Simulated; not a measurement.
# Pb2Y2Be2, r2SCAN: a self-consistent calculation at fixed positions

Program: an electronic-structure code (development build), plane waves with its own PAW datasets. The cell is a known structure type with other elements put in, at an estimated volume. It was generated, and needn't be a real material.

## Input

Lengths are in Å, energies in eV and positions fractional. Keys for the starting density, mixing and convergence are left out.

```yaml
crystal:
  lattice:
    - [4.069688, 0.0, 0.0]
    - [0.0, 4.069688, 0.0]
    - [0.0, 0.0, 7.174194]
  atoms:
    - { symbol: Pb, position: [0.0, 0.5, 0.208] }
    - { symbol: Pb, position: [0.5, 0.0, 0.792] }
    - { symbol: "Y", position: [0.0, 0.5, 0.65] }
    - { symbol: "Y", position: [0.5, 0.0, 0.35] }
    - { symbol: Be, position: [0.0, 0.0, 0.0] }
    - { symbol: Be, position: [0.5, 0.5, 0.0] }
kpoints:
  mp_grid: { grid: [5, 5, 3], shift: [0.5, 0.5, 0.5] }
magnetization:
  spin_polarized: false
scf:
  occupations: { method: methfessel_paxton, width: 0.1803 }
  lower_state_search: "off"
hamiltonian:
  pseudopotentials: { kind: paw }
  xc: r2scan
basis:
  ecutwfc: 500
```

## Result

- Free energy: -31748.4893 eV per cell, -5291.4149 eV per atom (its zero depends on the PAW datasets)
- Energy extrapolated to zero smearing: -31748.4898 eV per cell
- Valence electrons: 54
- k-points at the start of the run: 12
- Spin: not polarised

Electrons near each atom are the smooth valence density's integral over a sphere (radii in Å: Pb 1.40, Y 1.40, Be 1.31). The spheres may overlap, only waves up to 11 Å⁻¹ are summed, and the values aren't ionic charges.

| Atom | Electrons |
|---|---|
| Pb 1 | 12.46 |
| Pb 2 | 12.46 |
| Y 3 | 8.92 |
| Y 4 | 8.92 |
| Be 5 | 1.87 |
| Be 6 | 1.87 |

Long-wave Fourier components of the smooth valence density, as its integral over the cell times exp(-iG·r), in electrons:

| h k l | d, Å | Re | Im |
|---|---|---|---|
| 0 0 1 | 7.174 | -1.45 | 0.00 |
| 0 0 2 | 3.587 | -17.6 | 0.00 |
| 0 1 1 | 3.540 | 0.00 | 6.98 |
| 0 1 -1 | 3.540 | 0.00 | -6.98 |
| 1 0 1 | 3.540 | 0.00 | -6.98 |
| 1 0 -1 | 3.540 | 0.00 | 6.98 |
| 1 1 0 | 2.878 | -23.2 | 0.00 |
| 1 -1 0 | 2.878 | -23.2 | 0.00 |
| 0 1 2 | 2.691 | 0.00 | 15.4 |
| 0 1 -2 | 2.691 | 0.00 | -15.4 |
| 1 0 2 | 2.691 | 0.00 | -15.4 |
| 1 0 -2 | 2.691 | 0.00 | 15.4 |
| 1 1 1 | 2.671 | 2.57 | 0.00 |
| 1 1 -1 | 2.671 | 2.57 | 0.00 |

This state isn't known to be the ground state.
